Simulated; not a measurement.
# I7Au4, PBE: a self-consistent calculation at fixed positions

Program: an electronic-structure code (development build), plane waves with its own PAW datasets. The cell is a crystal's, with a point defect. It was generated, and needn't be a real material.

## Input

Lengths are in Å, energies in eV and positions fractional. Keys for the starting density, mixing and convergence are left out.

```yaml
crystal:
  lattice:
    - [6.770085, -0.096883, -0.039648]
    - [-0.124543, 8.712366, -0.028554]
    - [-1.662558, 0.001046, 6.926457]
  atoms:
    - { symbol: I, position: [0.013802, 0.081243, 0.263501] }
    - { symbol: I, position: [0.991783, 0.588084, 0.234629] }
    - { symbol: I, position: [0.97555, 0.916097, 0.735838] }
    - { symbol: I, position: [0.018621, 0.412482, 0.774469] }
    - { symbol: I, position: [0.466615, 0.834353, 0.236054] }
    - { symbol: I, position: [0.460354, 0.665406, 0.738486] }
    - { symbol: I, position: [0.533509, 0.176875, 0.759786] }
    - { symbol: Au, position: [0.237941, 0.628692, 0.997164] }
    - { symbol: Au, position: [0.762564, 0.121826, 0.504409] }
    - { symbol: Au, position: [0.758706, 0.368818, 0.010131] }
    - { symbol: Au, position: [0.222588, 0.870926, 0.491386] }
kpoints:
  mp_grid: { grid: [3, 2, 3], shift: [0.0, 0.0, 0.5] }
magnetization:
  spin_polarized: false
scf:
  occupations: { method: fermi_dirac }
  lower_state_search: "off"
hamiltonian:
  pseudopotentials: { kind: paw }
  xc: pbe
basis:
  ecutwfc: 420
```

## Result

- Free energy: -105186.8626 eV per cell, -9562.4421 eV per atom (its zero depends on the PAW datasets)
- Energy extrapolated to zero smearing: -105186.7297 eV per cell
- Valence electrons: 195
- k-points at the start of the run: 10
- Spin: not polarised

Electrons near each atom are the smooth valence density's integral over a sphere (radii in Å: I 1.40, Au 1.40). The spheres may overlap, only waves up to 11 Å⁻¹ are summed, and the values aren't ionic charges.

| Atom | Electrons |
|---|---|
| I 1 | 15.08 |
| I 2 | 15.09 |
| I 3 | 15.11 |
| I 4 | 15.10 |
| I 5 | 15.07 |
| I 6 | 15.07 |
| I 7 | 15.09 |
| Au 8 | 17.89 |
| Au 9 | 17.80 |
| Au 10 | 17.81 |
| Au 11 | 17.83 |

Long-wave Fourier components of the smooth valence density, as its integral over the cell times exp(-iG·r), in electrons:

| h k l | d, Å | Re | Im |
|---|---|---|---|
| 0 1 0 | 8.710 | 8.23 | 13.7 |
| 0 0 1 | 6.917 | 2.29 | 13.9 |
| 1 0 0 | 6.572 | 22.2 | -3.38 |
| 1 0 -1 | 5.461 | 1.48 | 13.9 |
| 0 1 -1 | 5.434 | -61.8 | 6.15 |
| 0 1 1 | 5.399 | -35.0 | -9.54 |
| 1 -1 0 | 5.322 | -55.4 | 13.7 |
| 1 1 0 | 5.173 | 46.2 | -5.63 |
| 1 -1 -1 | 4.667 | -11.5 | -5.87 |
| 1 1 -1 | 4.587 | 12.1 | -9.68 |
| 0 2 0 | 4.355 | 2.33 | -9.99 |
| 1 0 1 | 4.280 | -4.86 | -13.0 |
| 1 -1 1 | 3.877 | -9.92 | 5.50 |
| 1 1 1 | 3.807 | -27.9 | 6.22 |

This state isn't known to be the ground state.
